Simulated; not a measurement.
# As2K4Be, PBEsol: a self-consistent calculation at fixed positions

Program: an electronic-structure code (development build), plane waves with its own PAW datasets. The cell is a known structure type with other elements put in, at an estimated volume. It was generated, and needn't be a real material.

## Input

Lengths are in Å, energies in eV and positions fractional. Keys for the starting density, mixing and convergence are left out.

```yaml
crystal:
  lattice:
    - [5.717776, 0.0, 0.0]
    - [-2.858888, 4.951739, 0.0]
    - [0.0, -3.301156, 8.571885]
  atoms:
    - { symbol: As, position: [0.07885, 0.1577, 0.23655] }
    - { symbol: As, position: [0.92115, 0.8423, 0.76345] }
    - { symbol: K, position: [0.37662, 0.75324, 0.12986] }
    - { symbol: K, position: [0.62338, 0.24676, 0.87014] }
    - { symbol: K, position: [0.20862, 0.41724, 0.62586] }
    - { symbol: K, position: [0.79138, 0.58276, 0.37414] }
    - { symbol: Be, position: [0.0, 0.0, 0.0] }
kpoints:
  mp_grid: { grid: [4, 4, 2], shift: [0.0, 0.5, 0.5] }
magnetization:
  spin_polarized: false
scf:
  occupations: { method: fermi_dirac }
  lower_state_search: "off"
hamiltonian:
  pseudopotentials: { kind: paw }
  xc: pbesol
basis:
  ecutwfc: 420
```

## Result

- Free energy: -15783.1777 eV per cell, -2254.7397 eV per atom (its zero depends on the PAW datasets)
- Energy extrapolated to zero smearing: -15783.1772 eV per cell
- Valence electrons: 68
- k-points at the start of the run: 10
- Spin: not polarised

Electrons near each atom are the smooth valence density's integral over a sphere (radii in Å: As 1.40, K 1.40, Be 1.31). The spheres may overlap, only waves up to 11 Å⁻¹ are summed, and the values aren't ionic charges.

| Atom | Electrons |
|---|---|
| As 1 | 14.11 |
| As 2 | 14.11 |
| K 3 | 7.83 |
| K 4 | 7.83 |
| K 5 | 7.83 |
| K 6 | 7.83 |
| Be 7 | 2.18 |

Long-wave Fourier components of the smooth valence density, as its integral over the cell times exp(-iG·r), in electrons:

| h k l | d, Å | Re | Im |
|---|---|---|---|
| 0 0 1 | 8.572 | 3.88 | 0.00 |
| 0 1 -1 | 4.862 | 17.8 | 0.00 |
| 1 0 0 | 4.862 | 17.8 | 0.00 |
| 1 -1 0 | 4.862 | 17.8 | 0.00 |
| 0 1 0 | 4.621 | 3.70 | 0.00 |
| 1 0 -1 | 4.621 | 3.70 | 0.00 |
| 1 -1 1 | 4.621 | 3.70 | 0.00 |
| 0 0 2 | 4.286 | -24.4 | 0.00 |
| 0 1 -2 | 3.923 | -14.6 | 0.00 |
| 1 0 1 | 3.923 | -14.6 | 0.00 |
| 1 -1 -1 | 3.923 | -14.6 | 0.00 |
| 0 1 1 | 3.567 | 2.84 | 0.00 |
| 1 0 -2 | 3.567 | 2.84 | 0.00 |
| 1 -1 2 | 3.567 | 2.84 | 0.00 |

This state isn't known to be the ground state.
